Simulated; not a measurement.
# Ga2Zn2Te4, PBE: a self-consistent calculation at fixed positions

Program: an electronic-structure code (development build), plane waves with its own PAW datasets. The cell is a known structure type with other elements put in, then strained and with its atoms displaced. It was generated, and needn't be a real material.

## Input

Lengths are in Å, energies in eV and positions fractional. Keys for the starting density, mixing and convergence are left out.

```yaml
crystal:
  lattice:
    - [-0.001098, 6.298363, -0.225703]
    - [6.301266, -0.001098, 0.197888]
    - [2.955095, 3.371029, -6.281021]
  atoms:
    - { symbol: Ga, position: [0.538797, 0.513434, 0.996127] }
    - { symbol: Ga, position: [0.264553, 0.728018, 0.523264] }
    - { symbol: Zn, position: [0.008057, 0.961677, 0.01546] }
    - { symbol: Zn, position: [0.787226, 0.260811, 0.464331] }
    - { symbol: Te, position: [0.425605, 0.430155, 0.688559] }
    - { symbol: Te, position: [0.6275, 0.107186, 0.235706] }
    - { symbol: Te, position: [0.845804, 0.865544, 0.744363] }
    - { symbol: Te, position: [0.212936, 0.613111, 0.238371] }
kpoints:
  mp_grid: { grid: [4, 3, 3], shift: [0.5, 0.0, 0.5] }
magnetization:
  spin_polarized: false
scf:
  occupations: { method: fermi_dirac }
  lower_state_search: "off"
hamiltonian:
  pseudopotentials: { kind: paw }
  xc: pbe
basis:
  ecutwfc: 420
```

## Result

- Free energy: -42123.5848 eV per cell, -5265.4481 eV per atom (its zero depends on the PAW datasets)
- Energy extrapolated to zero smearing: -42123.5177 eV per cell
- Valence electrons: 114
- k-points at the start of the run: 18
- Spin: not polarised

Electrons near each atom are the smooth valence density's integral over a sphere (radii in Å: Ga 1.40, Zn 1.40, Te 1.40). The spheres may overlap, only waves up to 11 Å⁻¹ are summed, and the values aren't ionic charges.

| Atom | Electrons |
|---|---|
| Ga 1 | 12.28 |
| Ga 2 | 12.13 |
| Zn 3 | 10.97 |
| Zn 4 | 11.08 |
| Te 5 | 14.20 |
| Te 6 | 14.12 |
| Te 7 | 14.18 |
| Te 8 | 14.24 |

Long-wave Fourier components of the smooth valence density, as its integral over the cell times exp(-iG·r), in electrons:

| h k l | d, Å | Re | Im |
|---|---|---|---|
| 0 0 1 | 6.246 | -3.11 | -2.36 |
| 1 0 1 | 5.783 | -3.36 | 5.98 |
| 0 1 0 | 5.766 | -6.36 | 8.99 |
| 0 1 1 | 5.484 | -2.50 | 0.24 |
| 1 0 0 | 5.461 | -9.68 | 2.72 |
| 1 1 1 | 4.454 | -0.69 | -3.00 |
| 1 -1 0 | 4.441 | 2.25 | 10.1 |
| 1 -1 1 | 3.792 | 37.5 | 34.0 |
| 1 1 2 | 3.637 | 41.5 | -45.8 |
| 1 1 0 | 3.616 | 45.1 | 35.8 |
| 1 0 2 | 3.591 | -3.68 | 4.18 |
| 0 1 -1 | 3.577 | 11.3 | 6.90 |
| 1 -1 -1 | 3.468 | 24.6 | -46.5 |
| 0 1 2 | 3.377 | 1.10 | 2.81 |

This state isn't known to be the ground state.
